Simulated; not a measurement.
# Cu4Cl4O2, PBE +U: a self-consistent calculation at fixed positions

Program: an electronic-structure code (development build), plane waves with its own PAW datasets. The cell matches entry 9004694 of the Crystallography Open Database, at 0.961 times its volume per atom.

## Input

Lengths are in Å, energies in eV and positions fractional. Keys for the starting density, mixing and convergence are left out.

```yaml
crystal:
  lattice:
    - [0.0, 4.73567919, 4.78655484]
    - [3.68569657, 0.0, 4.78655484]
    - [3.68569657, 4.73567919, 0.0]
  atoms:
    - { symbol: Cu, position: [0.5, 0.5, 0.5], spin: 1.0 }
    - { symbol: Cu, position: [0.5, 0.5, 0.0], spin: 1.0 }
    - { symbol: Cu, position: [0.0, 0.5, 0.5], spin: 1.0 }
    - { symbol: Cu, position: [0.5, 0.0, 0.5], spin: 1.0 }
    - { symbol: Cl, position: [0.32431, 0.32431, 0.92569] }
    - { symbol: Cl, position: [0.92569, 0.92569, 0.32431] }
    - { symbol: Cl, position: [0.67569, 0.67569, 0.07431] }
    - { symbol: Cl, position: [0.07431, 0.07431, 0.67569] }
    - { symbol: O, position: [0.625, 0.625, 0.625] }
    - { symbol: O, position: [0.375, 0.375, 0.375] }
kpoints:
  mp_grid: { grid: [4, 4, 4], shift: [0.0, 0.0, 0.0] }
magnetization:
  spin_polarized: true
scf:
  occupations: { method: tetrahedron }
hamiltonian:
  pseudopotentials: { kind: paw }
  xc: pbe
  hubbard:
    projectors: all-electron-ortho-atomic
    sites: [{ species: Cu, l: d, u_eff: 5.44 }]
basis:
  ecutwfc: 420
```

## Result

- Free energy: -31950.0257 eV per cell, -3195.0026 eV per atom (its zero depends on the PAW datasets)
- Valence electrons: 116
- k-points at the start of the run: 36 (the crystal's symmetry wasn't imposed)
- Spin: collinear
- Total spin moment of the cell: about 0.0 μB

Electrons near each atom are the smooth valence density's integral over a sphere (radii in Å: Cu 1.40, Cl 1.28, O 0.95). The spheres may overlap, only waves up to 11 Å⁻¹ are summed, and the values aren't ionic charges. The spin moments are the program's own, from other spheres that don't overlap.

| Atom | Electrons | Spin moment, μB |
|---|---|---|
| Cu 1 | 18.95 | 0.54 |
| Cu 2 | 18.95 | 0.54 |
| Cu 3 | 18.95 | -0.54 |
| Cu 4 | 18.95 | -0.54 |
| Cl 5 | 6.27 | 0.15 |
| Cl 6 | 6.27 | -0.15 |
| Cl 7 | 6.27 | 0.15 |
| Cl 8 | 6.27 | -0.15 |
| O 9 | 5.71 | 0.00 |
| O 10 | 5.71 | 0.00 |

Long-wave Fourier components of the smooth valence density, as the integral over the cell of the density times exp(-iG·r), in electrons:

| h k l | d, Å | Re | Im |
|---|---|---|---|
| 0 0 1 | 4.971 | -36.6 | 0.00 |
| 0 1 0 | 4.971 | -36.6 | 0.00 |
| 1 0 0 | 4.971 | -36.6 | 0.00 |
| 1 1 1 | 4.971 | 36.6 | 0.00 |
| 0 1 -1 | 3.366 | -3.59 | 0.00 |
| 2 1 1 | 3.366 | 3.59 | 0.00 |
| 1 0 -1 | 2.920 | -2.12 | 0.00 |
| 1 2 1 | 2.920 | 2.12 | 0.00 |
| 1 1 2 | 2.909 | -22.0 | 0.00 |
| 1 -1 0 | 2.909 | 22.0 | 0.00 |
| 1 1 -1 | 2.798 | 14.8 | 0.00 |
| 1 2 0 | 2.798 | -14.8 | 0.00 |
| 2 1 0 | 2.798 | -14.8 | 0.00 |
| 2 2 1 | 2.798 | -14.8 | 0.00 |

This state isn't known to be the ground state.
